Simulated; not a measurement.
# SbP, r2SCAN: a self-consistent calculation at fixed positions

Program: an electronic-structure code (development build), plane waves with its own PAW datasets. The cell is a known structure type with other elements put in, then strained and with its atoms displaced. It was generated, and needn't be a real material.

## Input

Lengths are in Å, energies in eV and positions fractional. Keys for the starting density, mixing and convergence are left out.

```yaml
crystal:
  lattice:
    - [-0.017506, 2.838306, 2.824097]
    - [2.814522, 0.001613, 2.804978]
    - [2.814569, 2.819234, 0.001566]
  atoms:
    - { symbol: Sb, position: [0.500564, 0.512775, 0.509655] }
    - { symbol: P, position: [0.044459, 0.018738, 0.965125] }
kpoints:
  mp_grid: { grid: [6, 6, 6], shift: [0.5, 0.0, 0.0] }
magnetization:
  spin_polarized: false
scf:
  occupations: { method: fermi_dirac, width: 0.0167 }
  lower_state_search: "off"
hamiltonian:
  pseudopotentials: { kind: paw }
  xc: r2scan
basis:
  ecutwfc: 500
```

## Result

- Free energy: -7258.0270 eV per cell, -3629.0135 eV per atom (its zero depends on the PAW datasets)
- Energy extrapolated to zero smearing: -7258.0270 eV per cell
- Valence electrons: 20
- k-points at the start of the run: 108
- Spin: not polarised

Electrons near each atom are the smooth valence density's integral over a sphere (radii in Å: Sb 1.40, P 1.39). The spheres may overlap, only waves up to 11 Å⁻¹ are summed, and the values aren't ionic charges.

| Atom | Electrons |
|---|---|
| Sb 1 | 12.99 |
| P 2 | 4.41 |

Long-wave Fourier components of the smooth valence density, as its integral over the cell times exp(-iG·r), in electrons:

| h k l | d, Å | Re | Im |
|---|---|---|---|
| 1 0 0 | 3.280 | -7.42 | -0.55 |
| 1 1 1 | 3.253 | -7.27 | 0.98 |
| 0 0 1 | 3.250 | -7.36 | 1.01 |
| 0 1 0 | 3.250 | -7.31 | 0.51 |
| 1 0 1 | 2.828 | 9.91 | -0.63 |
| 0 1 1 | 2.823 | 9.83 | -1.00 |
| 1 1 0 | 2.814 | 9.73 | -1.32 |
| 1 -1 0 | 2.004 | 6.11 | 0.40 |
| 2 1 1 | 2.002 | 6.03 | -0.99 |
| 1 0 -1 | 1.999 | 6.05 | 0.19 |
| 1 1 2 | 1.992 | 5.96 | -1.16 |
| 0 1 -1 | 1.987 | 6.04 | -0.21 |
| 1 2 1 | 1.987 | 5.92 | -1.38 |
| 2 0 1 | 1.712 | -4.87 | 0.29 |

This state isn't known to be the ground state.
